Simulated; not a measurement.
# V2Cu4Se8K2, a composed functional: a self-consistent calculation at fixed positions

Program: an electronic-structure code (development build), plane waves with its own PAW datasets. The cell matches entry 2009345 of the Crystallography Open Database, at 0.997 times its volume per atom.

## Input

Lengths are in Å, energies in eV and positions fractional. Keys for the starting density, mixing and convergence are left out.

```yaml
crystal:
  lattice:
    - [-7.57314, 0.0, 0.0]
    - [0.0, 0.0, 5.560043]
    - [0.0, 9.233171, 2.780022]
  atoms:
    - { symbol: V, position: [0.75, 0.8595, 0.781] }
    - { symbol: V, position: [0.25, 0.6405, 0.219] }
    - { symbol: Cu, position: [0.75, 0.35993, 0.78214] }
    - { symbol: Cu, position: [0.25, 0.14207, 0.21786] }
    - { symbol: Cu, position: [0.5, 0.72943, 0.0] }
    - { symbol: Cu, position: [0.0, 0.72943, 0.0] }
    - { symbol: Se, position: [0.75, 0.99906, 0.99034] }
    - { symbol: Se, position: [0.25, 0.9894, 0.00966] }
    - { symbol: Se, position: [0.49807, 0.62325, 0.77642] }
    - { symbol: Se, position: [0.50193, 0.39967, 0.22358] }
    - { symbol: Se, position: [0.00193, 0.62325, 0.77642] }
    - { symbol: Se, position: [0.99807, 0.39967, 0.22358] }
    - { symbol: Se, position: [0.75, 0.19442, 0.57836] }
    - { symbol: Se, position: [0.25, 0.77278, 0.42164] }
    - { symbol: K, position: [0.75, 0.80635, 0.3683] }
    - { symbol: K, position: [0.25, 0.17465, 0.6317] }
kpoints:
  mp_grid: { grid: [3, 4, 2], shift: [0.5, 0.0, 0.5] }
magnetization:
  spin_polarized: false
scf:
  occupations: { method: cold, width: 0.1493 }
  lower_state_search: "off"
hamiltonian:
  pseudopotentials: { kind: paw }
  xc: { exchange: r2scan, correlation: pbe }
basis:
  ecutwfc: 500
```

## Result

- Free energy: -79275.5621 eV per cell, -4954.7226 eV per atom (its zero depends on the PAW datasets)
- Energy extrapolated to zero smearing: -79275.5621 eV per cell
- Valence electrons: 248
- k-points at the start of the run: 8
- Spin: not polarised

Electrons near each atom are the smooth valence density's integral over a sphere (radii in Å: V 1.40, Cu 1.40, Se 1.40, K 1.40). The spheres may overlap, only waves up to 11 Å⁻¹ are summed, and the values aren't ionic charges.

| Atom | Electrons |
|---|---|
| V 1 | 12.49 |
| V 2 | 12.49 |
| Cu 3 | 18.74 |
| Cu 4 | 18.73 |
| Cu 5 | 18.75 |
| Cu 6 | 18.75 |
| Se 7 | 15.25 |
| Se 8 | 15.25 |
| Se 9 | 15.19 |
| Se 10 | 15.19 |
| Se 11 | 15.19 |
| Se 12 | 15.19 |
| Se 13 | 15.17 |
| Se 14 | 15.17 |
| K 15 | 7.79 |
| K 16 | 7.79 |

Long-wave Fourier components of the smooth valence density, as its integral over the cell times exp(-iG·r), in electrons:

| h k l | d, Å | Re | Im |
|---|---|---|---|
| 0 0 1 | 9.233 | 51.4 | 0.00 |
| 1 0 1 | 5.856 | -60.3 | 0.00 |
| 1 0 -1 | 5.856 | 60.3 | 0.00 |
| 0 1 0 | 5.324 | -6.86 | 29.6 |
| 0 1 1 | 5.324 | -6.86 | 29.6 |
| 0 0 2 | 4.617 | -26.9 | 0.00 |
| 1 1 0 | 4.355 | 14.7 | -6.04 |
| 1 1 1 | 4.355 | -14.7 | 6.04 |
| 1 -1 0 | 4.355 | -14.7 | -6.04 |
| 1 -1 -1 | 4.355 | 14.7 | 6.04 |
| 0 1 2 | 4.126 | 18.5 | 34.4 |
| 0 1 -1 | 4.126 | 18.5 | 34.4 |
| 1 0 2 | 3.942 | -14.0 | 0.00 |
| 1 0 -2 | 3.942 | 14.0 | 0.00 |

This state isn't known to be the ground state.
